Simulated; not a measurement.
# La4CuLiO8, a composed functional: a self-consistent calculation at fixed positions

Program: an electronic-structure code (development build), plane waves with its own PAW datasets. The cell is disordered. It was generated, and needn't be a real material.

## Input

Lengths are in Å, energies in eV and positions fractional. Keys for the starting density, mixing and convergence are left out.

```yaml
crystal:
  lattice:
    - [5.114505, -1.177442, 0.849338]
    - [0.363599, 6.298571, 0.02922]
    - [1.006049, 0.106145, 5.99673]
  atoms:
    - { symbol: La, position: [0.761817, 0.723713, 0.356961] }
    - { symbol: La, position: [0.076974, 0.092915, 0.787584] }
    - { symbol: La, position: [0.338219, 0.330321, 0.26181] }
    - { symbol: La, position: [0.216038, 0.612186, 0.806258] }
    - { symbol: Cu, position: [0.271793, 0.762784, 0.34799] }
    - { symbol: Li, position: [0.445568, 0.969736, 0.987005] }
    - { symbol: O, position: [0.798882, 0.343765, 0.988261] }
    - { symbol: O, position: [0.693877, 0.697339, 0.788039] }
    - { symbol: O, position: [0.831884, 0.462502, 0.680277] }
    - { symbol: O, position: [0.687175, 0.959465, 0.670159] }
    - { symbol: O, position: [0.853574, 0.167283, 0.183985] }
    - { symbol: O, position: [0.94493, 0.420907, 0.17946] }
    - { symbol: O, position: [0.525273, 0.377719, 0.840008] }
    - { symbol: O, position: [0.560486, 0.021812, 0.2622] }
kpoints:
  mp_grid: { grid: [4, 3, 3], shift: [0.0, 0.0, 0.0] }
magnetization:
  spin_polarized: false
scf:
  occupations: { method: fermi_dirac }
  lower_state_search: "off"
hamiltonian:
  pseudopotentials: { kind: paw }
  xc: { exchange: { b88: 0.63, rpw86: 0.37 }, correlation: lyp }
basis:
  ecutwfc: 420
```

## Result

- Free energy: -36524.7244 eV per cell, -2608.9089 eV per atom (its zero depends on the PAW datasets)
- Energy extrapolated to zero smearing: -36524.6094 eV per cell
- Valence electrons: 114
- k-points at the start of the run: 19
- Spin: not polarised

Electrons near each atom are the smooth valence density's integral over a sphere (radii in Å: La 1.40, Cu 1.40, Li 1.40, O 0.95). The spheres may overlap, only waves up to 11 Å⁻¹ are summed, and the values aren't ionic charges.

| Atom | Electrons |
|---|---|
| La 1 | 8.46 |
| La 2 | 8.38 |
| La 3 | 8.39 |
| La 4 | 8.49 |
| Cu 5 | 18.95 |
| Li 6 | 3.45 |
| O 7 | 5.67 |
| O 8 | 5.53 |
| O 9 | 5.57 |
| O 10 | 5.58 |
| O 11 | 5.69 |
| O 12 | 5.76 |
| O 13 | 5.63 |
| O 14 | 5.71 |

Long-wave Fourier components of the smooth valence density, as the integral over the cell of the density times exp(-iG·r), in electrons:

| h k l | d, Å | Re | Im |
|---|---|---|---|
| 0 1 0 | 6.198 | -6.46 | 8.61 |
| 0 0 1 | 5.753 | 0.27 | -8.25 |
| 1 0 0 | 4.963 | -1.54 | 1.49 |
| 1 0 1 | 4.554 | -8.71 | 10.4 |
| 0 1 1 | 4.417 | -0.97 | -25.0 |
| 1 -1 0 | 4.278 | -18.0 | 6.04 |
| 0 1 -1 | 4.042 | -8.84 | -14.6 |
| 1 -1 1 | 3.856 | 4.23 | 17.3 |
| 1 1 0 | 3.567 | 7.02 | -6.58 |
| 1 1 1 | 3.509 | 3.02 | -5.95 |
| 1 0 -1 | 3.272 | 14.7 | 5.52 |
| 1 -1 -1 | 3.124 | -2.96 | -19.7 |
| 0 2 0 | 3.099 | -9.32 | 5.82 |
| 1 0 2 | 2.933 | 21.0 | -8.47 |

This state isn't known to be the ground state.
